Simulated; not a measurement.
# AsBa3, HSE06: a self-consistent calculation at fixed positions

Program: an electronic-structure code (development build), plane waves with its own PAW datasets. The system is an isolated atom, molecule or cluster in a periodic box.

## Input

Lengths are in Å, energies in eV and positions fractional. Keys for the starting density, mixing and convergence are left out.

```yaml
crystal:
  lattice:
    - [14.173473, 0.0, 0.0]
    - [0.0, 11.539307, 0.0]
    - [0.0, 0.0, 11.864391]
  atoms:
    - { symbol: As, position: [0.486947764, 0.60989824, 0.444800199] }
    - { symbol: Ba, position: [0.682399362, 0.449375028, 0.46502701] }
    - { symbol: Ba, position: [0.466940618, 0.39010176, 0.620587007] }
    - { symbol: Ba, position: [0.317600638, 0.427378071, 0.379412993] }
kpoints:
  mp_grid: { grid: [1, 1, 1], shift: [0, 0, 0] }
magnetization:
  spin_polarized: false
scf:
  occupations: { method: fermi_dirac }
hamiltonian:
  pseudopotentials: { kind: paw }
  xc: hse06
basis:
  ecutwfc: 420
```

## Result

- Free energy: -22717.3725 eV per cell, -5679.3431 eV per atom (its zero depends on the PAW datasets)
- Valence electrons: 45
- k-points at the start of the run: 1
- Spin: not polarised

Electrons near each atom are the smooth valence density's integral over a sphere (radii in Å: As 1.40, Ba 1.40). The spheres may overlap, only waves up to 11 Å⁻¹ are summed, and the values aren't ionic charges.

| Atom | Electrons |
|---|---|
| As 1 | 13.80 |
| Ba 2 | 7.30 |
| Ba 3 | 7.35 |
| Ba 4 | 7.31 |

Long-wave Fourier components of the smooth valence density, as its integral over the cell times exp(-iG·r), in electrons:

| h k l | d, Å | Re | Im |
|---|---|---|---|
| 1 0 0 | 14.174 | -31.9 | -3.14 |
| 0 0 1 | 11.864 | -36.1 | -6.95 |
| 0 1 0 | 11.539 | -34.8 | -2.86 |
| 1 0 1 | 9.098 | 23.2 | 3.15 |
| 1 0 -1 | 9.098 | 28.9 | -1.94 |
| 1 1 0 | 8.949 | 22.9 | 0.39 |
| 1 -1 0 | 8.949 | 25.4 | 3.34 |
| 0 1 1 | 8.272 | 32.0 | 6.57 |
| 0 1 -1 | 8.272 | 24.3 | -5.75 |
| 1 1 1 | 7.144 | -22.4 | 1.36 |
| 1 1 -1 | 7.144 | -16.7 | 4.58 |
| 1 -1 1 | 7.144 | -12.4 | -5.82 |
| 1 -1 -1 | 7.144 | -27.5 | 0.42 |
| 2 0 0 | 7.087 | 11.0 | 5.32 |

This state isn't known to be the ground state.
